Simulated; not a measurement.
# Cd2Tm2, r2SCAN: a self-consistent calculation at fixed positions

Program: an electronic-structure code (development build), plane waves with its own PAW datasets. The cell is strained, with displaced atoms. It was generated, and needn't be a real material.

## Input

Lengths are in Å, energies in eV and positions fractional. Keys for the starting density, mixing and convergence are left out.

```yaml
crystal:
  lattice:
    - [3.742112, -0.071254, -3.717965]
    - [0.006019, 3.594706, 0.077273]
    - [3.602806, 0.083293, 3.578659]
  atoms:
    - { symbol: Cd, position: [0.005572, 0.972648, 0.008169] }
    - { symbol: Cd, position: [0.493045, 0.987729, 0.528455] }
    - { symbol: Tm, position: [0.009087, 0.496143, 0.524144] }
    - { symbol: Tm, position: [0.511055, 0.52579, 0.015595] }
kpoints:
  mp_grid: { grid: [4, 5, 4], shift: [0.0, 0.0, 0.0] }
magnetization:
  spin_polarized: false
scf:
  occupations: { method: fermi_dirac }
  lower_state_search: standard
hamiltonian:
  pseudopotentials: { kind: paw }
  xc: r2scan
basis:
  ecutwfc: 500
```

## Result

- Free energy: -42381.7963 eV per cell, -10595.4491 eV per atom (its zero depends on the PAW datasets)
- Energy extrapolated to zero smearing: -42381.4987 eV per cell
- Valence electrons: 86
- k-points at the start of the run: 42
- Spin: not polarised

Electrons near each atom are the smooth valence density's integral over a sphere (radii in Å: Cd 1.40, Tm 1.40). The spheres may overlap, only waves up to 11 Å⁻¹ are summed, and the values aren't ionic charges.

| Atom | Electrons |
|---|---|
| Cd 1 | 18.94 |
| Cd 2 | 18.95 |
| Tm 3 | 20.88 |
| Tm 4 | 20.89 |

Long-wave Fourier components of the smooth valence density, as its integral over the cell times exp(-iG·r), in electrons:

| h k l | d, Å | Re | Im |
|---|---|---|---|
| 1 0 0 | 5.274 | 0.02 | -1.12 |
| 0 0 1 | 5.076 | 0.38 | 3.24 |
| 1 0 1 | 3.670 | -4.10 | 3.18 |
| 1 0 -1 | 3.644 | -4.81 | 1.46 |
| 0 1 0 | 3.592 | -4.56 | 6.12 |
| 1 -1 0 | 3.008 | -0.30 | 0.43 |
| 0 1 1 | 2.979 | 0.37 | 5.02 |
| 1 1 0 | 2.931 | -0.43 | -2.85 |
| 0 1 -1 | 2.888 | -0.11 | 3.28 |
| 2 0 0 | 2.637 | 53.2 | -3.46 |
| 1 -1 -1 | 2.615 | 52.6 | 3.64 |
| 1 1 1 | 2.573 | 51.5 | -6.94 |
| 1 -1 1 | 2.562 | 51.3 | -8.93 |
| 0 0 2 | 2.538 | 50.3 | -12.3 |

This state isn't known to be the ground state.
